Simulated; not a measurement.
# P2Cu2Th, a composed functional: a self-consistent calculation at fixed positions

Program: an electronic-structure code (development build), plane waves with its own PAW datasets. The cell matches entry 8103563 of the Crystallography Open Database, at 0.980 times its volume per atom.

## Input

Lengths are in Å, energies in eV and positions fractional. Keys for the starting density, mixing and convergence are left out.

```yaml
crystal:
  lattice:
    - [2.000158, 3.464374, 0.0]
    - [-2.000158, 3.464374, 0.0]
    - [0.0, 0.0, 6.424538]
  atoms:
    - { symbol: P, position: [0.3333, 0.3334, 0.2645] }
    - { symbol: P, position: [0.6667, 0.6666, 0.7355] }
    - { symbol: Cu, position: [0.3333, 0.3334, 0.637] }
    - { symbol: Cu, position: [0.6667, 0.6666, 0.363] }
    - { symbol: Th, position: [0.0, 0.0, 0.0] }
kpoints:
  mp_grid: { grid: [5, 5, 3], shift: [0.0, 0.0, 0.5] }
magnetization:
  spin_polarized: false
scf:
  occupations: { method: fermi_dirac }
  lower_state_search: "off"
hamiltonian:
  pseudopotentials: { kind: paw }
  xc: { exchange: r2scan, correlation: pbe }
basis:
  ecutwfc: 500
```

## Result

- Free energy: -28026.6464 eV per cell, -5605.3293 eV per atom (its zero depends on the PAW datasets)
- Energy extrapolated to zero smearing: -28026.6445 eV per cell
- Valence electrons: 60
- k-points at the start of the run: 24
- Spin: not polarised

Electrons near each atom are the smooth valence density's integral over a sphere (radii in Å: P 1.39, Cu 1.40, Th 1.40). The spheres may overlap, only waves up to 11 Å⁻¹ are summed, and the values aren't ionic charges.

| Atom | Electrons |
|---|---|
| P 1 | 4.88 |
| P 2 | 4.88 |
| Cu 3 | 18.70 |
| Cu 4 | 18.70 |
| Th 5 | 8.57 |

Long-wave Fourier components of the smooth valence density, as its integral over the cell times exp(-iG·r), in electrons:

| h k l | d, Å | Re | Im |
|---|---|---|---|
| 0 0 1 | 6.425 | -14.8 | 0.00 |
| 0 1 0 | 3.464 | -12.9 | 0.00 |
| 1 0 0 | 3.464 | -12.9 | 0.00 |
| 1 1 0 | 3.464 | -12.9 | 0.00 |
| 0 0 2 | 3.212 | -4.36 | 0.00 |
| 0 1 1 | 3.049 | 29.6 | 0.00 |
| 0 1 -1 | 3.049 | -2.43 | 0.00 |
| 1 0 1 | 3.049 | 29.6 | 0.00 |
| 1 0 -1 | 3.049 | -2.45 | 0.00 |
| 1 1 1 | 3.049 | -2.45 | 0.00 |
| 1 1 -1 | 3.049 | 29.6 | 0.00 |
| 0 1 2 | 2.356 | -16.9 | 0.00 |
| 0 1 -2 | 2.356 | 26.7 | 0.00 |
| 1 0 2 | 2.356 | -16.9 | 0.00 |

This state isn't known to be the ground state.
